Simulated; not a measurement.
# Th2Br8, r2SCAN: a self-consistent calculation at fixed positions

Program: an electronic-structure code (development build), plane waves with its own PAW datasets. The cell is strained, with displaced atoms. It was generated, and needn't be a real material.

## Input

Lengths are in Å, energies in eV and positions fractional. Keys for the starting density, mixing and convergence are left out.

```yaml
crystal:
  lattice:
    - [-4.550531, 4.509043, 3.915102]
    - [4.497226, -4.573079, 3.927137]
    - [4.411053, 4.433601, -3.986922]
  atoms:
    - { symbol: Th, position: [0.147388, 0.892928, 0.281713] }
    - { symbol: Th, position: [0.884208, 0.132669, 0.754056] }
    - { symbol: Br, position: [0.344273, 0.786864, 0.54863] }
    - { symbol: Br, position: [0.791529, 0.732738, 0.435207] }
    - { symbol: Br, position: [0.742266, 0.792389, 0.945242] }
    - { symbol: Br, position: [0.808983, 0.362179, 0.059227] }
    - { symbol: Br, position: [0.648626, 0.205928, 0.438275] }
    - { symbol: Br, position: [0.207775, 0.651598, 0.93207] }
    - { symbol: Br, position: [0.264132, 0.219238, 0.069701] }
    - { symbol: Br, position: [0.204715, 0.263366, 0.560946] }
kpoints:
  mp_grid: { grid: [3, 3, 3], shift: [0.5, 0.5, 0.5] }
magnetization:
  spin_polarized: false
scf:
  occupations: { method: gaussian, width: 0.1072 }
  lower_state_search: "off"
hamiltonian:
  pseudopotentials: { kind: paw }
  xc: r2scan
basis:
  ecutwfc: 500
```

## Result

- Free energy: -48851.2959 eV per cell, -4885.1296 eV per atom (its zero depends on the PAW datasets)
- Energy extrapolated to zero smearing: -48851.2959 eV per cell
- Valence electrons: 80
- k-points at the start of the run: 14
- Spin: not polarised

Electrons near each atom are the smooth valence density's integral over a sphere (radii in Å: Th 1.40, Br 1.40). The spheres may overlap, only waves up to 11 Å⁻¹ are summed, and the values aren't ionic charges.

| Atom | Electrons |
|---|---|
| Th 1 | 8.48 |
| Th 2 | 8.43 |
| Br 3 | 6.21 |
| Br 4 | 6.16 |
| Br 5 | 6.13 |
| Br 6 | 6.18 |
| Br 7 | 6.17 |
| Br 8 | 6.14 |
| Br 9 | 6.17 |
| Br 10 | 6.21 |

Long-wave Fourier components of the smooth valence density, as its integral over the cell times exp(-iG·r), in electrons:

| h k l | d, Å | Re | Im |
|---|---|---|---|
| 1 -1 0 | 6.410 | -0.01 | 0.28 |
| 0 0 1 | 6.212 | -1.57 | -0.62 |
| 0 1 -1 | 5.943 | -11.2 | -0.09 |
| 1 0 -1 | 5.926 | 10.0 | 0.23 |
| 1 0 0 | 5.847 | 10.6 | -1.36 |
| 0 1 0 | 5.845 | 9.56 | -0.66 |
| 1 -1 1 | 4.469 | -17.3 | 1.62 |
| 1 -1 -1 | 4.452 | 18.0 | 1.86 |
| 1 1 -1 | 3.921 | -0.57 | -0.71 |
| 1 -2 1 | 3.608 | 0.88 | 0.59 |
| 2 -1 -1 | 3.596 | -0.22 | -0.22 |
| 2 -1 0 | 3.583 | 0.78 | 1.12 |
| 1 -2 0 | 3.581 | 0.60 | -0.02 |
| 0 1 -2 | 3.554 | 3.06 | -0.52 |

This state isn't known to be the ground state.
